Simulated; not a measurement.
# H4I6O2K2, a composed functional: a self-consistent calculation at fixed positions

Program: an electronic-structure code (development build), plane waves with its own PAW datasets. The cell is strained, with displaced atoms. It was generated, and needn't be a real material.

## Input

Lengths are in Å, energies in eV and positions fractional. Keys for the starting density, mixing and convergence are left out.

```yaml
crystal:
  lattice:
    - [4.556313, 0.212007, -0.074023]
    - [0.46015, 9.945192, -0.005749]
    - [0.173102, 0.00954, 8.628629]
  atoms:
    - { symbol: H, position: [0.387718, 0.787852, 0.37274] }
    - { symbol: H, position: [0.884716, 0.208727, 0.872515] }
    - { symbol: H, position: [0.374293, 0.652174, 0.336499] }
    - { symbol: H, position: [0.876421, 0.351394, 0.838083] }
    - { symbol: I, position: [0.390297, 0.02897, 0.999614] }
    - { symbol: I, position: [0.888173, 0.968749, 0.502677] }
    - { symbol: O, position: [0.397888, 0.732456, 0.297016] }
    - { symbol: O, position: [0.895867, 0.265686, 0.787288] }
    - { symbol: I, position: [0.922981, 0.45605, 0.405309] }
    - { symbol: I, position: [0.424829, 0.547799, 0.906887] }
    - { symbol: K, position: [0.897013, 0.763264, 0.121234] }
    - { symbol: K, position: [0.398508, 0.236075, 0.624908] }
    - { symbol: I, position: [0.166626, 0.240279, 0.201791] }
    - { symbol: I, position: [0.662022, 0.758749, 0.701956] }
kpoints:
  mp_grid: { grid: [4, 2, 2], shift: [0.0, 0.0, 0.5] }
magnetization:
  spin_polarized: false
scf:
  occupations: { method: fermi_dirac }
  lower_state_search: "off"
hamiltonian:
  pseudopotentials: { kind: paw }
  xc: { exchange: { rpw86: 0.32, pbe: 0.68 }, correlation: lyp }
basis:
  ecutwfc: 420
```

## Result

- Free energy: -49453.1498 eV per cell, -3532.3678 eV per atom (its zero depends on the PAW datasets)
- Energy extrapolated to zero smearing: -49453.1495 eV per cell
- Valence electrons: 136
- k-points at the start of the run: 8
- Spin: not polarised

Electrons near each atom are the smooth valence density's integral over a sphere (radii in Å: H 0.66, I 1.40, O 0.95, K 1.40). The spheres may overlap, only waves up to 11 Å⁻¹ are summed, and the values aren't ionic charges.

| Atom | Electrons |
|---|---|
| H 1 | 1.40 |
| H 2 | 1.15 |
| H 3 | 1.30 |
| H 4 | 1.08 |
| I 5 | 15.09 |
| I 6 | 15.06 |
| O 7 | 6.18 |
| O 8 | 6.03 |
| I 9 | 15.08 |
| I 10 | 15.06 |
| K 11 | 7.82 |
| K 12 | 7.83 |
| I 13 | 15.02 |
| I 14 | 14.98 |

Long-wave Fourier components of the smooth valence density, as its integral over the cell times exp(-iG·r), in electrons:

| h k l | d, Å | Re | Im |
|---|---|---|---|
| 0 1 0 | 9.913 | 2.17 | 0.62 |
| 0 0 1 | 8.630 | -0.11 | 0.39 |
| 0 1 1 | 6.513 | -9.25 | -0.84 |
| 0 1 -1 | 6.506 | 9.51 | -1.78 |
| 0 2 0 | 4.957 | -4.65 | -0.56 |
| 1 0 0 | 4.542 | -0.61 | 0.18 |
| 0 0 2 | 4.315 | 4.95 | 3.79 |
| 0 2 1 | 4.300 | 3.83 | -19.9 |
| 0 2 -1 | 4.296 | -3.59 | -19.5 |
| 1 1 0 | 4.282 | -21.4 | -15.8 |
| 1 0 1 | 4.026 | -39.4 | -45.4 |
| 1 0 -1 | 4.013 | -7.13 | -2.05 |
| 1 -1 0 | 3.992 | 20.3 | 15.1 |
| 0 1 2 | 3.958 | 14.5 | -24.0 |

This state isn't known to be the ground state.
